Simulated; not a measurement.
# O2CaCr, a composed functional: a self-consistent calculation at fixed positions

Program: an electronic-structure code (development build), plane waves with its own PAW datasets. The cell is a known structure type with other elements put in, at an estimated volume. It was generated, and needn't be a real material.

## Input

Lengths are in Å, energies in eV and positions fractional. Keys for the starting density, mixing and convergence are left out.

```yaml
crystal:
  lattice:
    - [3.17410434, 0.0, 0.0]
    - [-1.58705217, 2.748855, 0.0]
    - [0.0, -1.83256605, 5.26322549]
  atoms:
    - { symbol: O, position: [0.2416, 0.4832, 0.7248] }
    - { symbol: O, position: [0.7584, 0.5168, 0.2752] }
    - { symbol: Ca, position: [0.0, 0.0, 0.0] }
    - { symbol: Cr, position: [0.5, 0.0, 0.5] }
kpoints:
  mp_grid: { grid: [5, 5, 2], shift: [0, 0, 0] }
magnetization:
  spin_polarized: false
scf:
  occupations: { method: gaussian, width: 0.0615 }
hamiltonian:
  pseudopotentials: { kind: paw }
  xc: { exchange: pbe, correlation: pbe, exx: { coeff: 0.168 } }
basis:
  ecutwfc: 420
```

## Result

The hybrid ran on the mesh above. Its free energy and density were then corrected to a 7×7×4 mesh, by adding the change that a PBE run showed between the two meshes.

- Free energy: -6330.5963 eV per cell, -1582.6491 eV per atom (its zero depends on the PAW datasets)
- Valence electrons: 36
- k-points at the start of the run: 18
- Spin: not polarised

Electrons near each atom are the smooth valence density's integral over a sphere (radii in Å: O 0.95, Ca 1.40, Cr 1.40). The spheres may overlap, only waves up to 11 Å⁻¹ are summed, and the values aren't ionic charges.

| Atom | Electrons |
|---|---|
| O 1 | 5.71 |
| O 2 | 5.71 |
| Ca 3 | 8.79 |
| Cr 4 | 13.31 |

Long-wave Fourier components of the smooth valence density, as its integral over the cell times exp(-iG·r), in electrons:

| h k l | d, Å | Re | Im |
|---|---|---|---|
| 0 0 1 | 5.263 | -5.80 | 0.00 |
| 0 1 -1 | 2.708 | -3.13 | 0.00 |
| 1 0 0 | 2.708 | -3.11 | 0.00 |
| 1 -1 0 | 2.708 | -3.11 | 0.00 |
| 0 0 2 | 2.632 | 5.64 | 0.00 |
| 0 1 0 | 2.596 | 5.35 | 0.00 |
| 1 0 -1 | 2.596 | 5.36 | 0.00 |
| 1 -1 1 | 2.596 | 5.36 | 0.00 |
| 1 0 1 | 2.256 | 18.6 | 0.00 |
| 1 -1 -1 | 2.256 | 18.6 | 0.00 |
| 0 1 -2 | 2.256 | 18.7 | 0.00 |
| 0 1 1 | 2.073 | -1.49 | 0.00 |
| 1 0 -2 | 2.073 | -1.55 | 0.00 |
| 1 -1 2 | 2.073 | -1.55 | 0.00 |

This state isn't known to be the ground state.
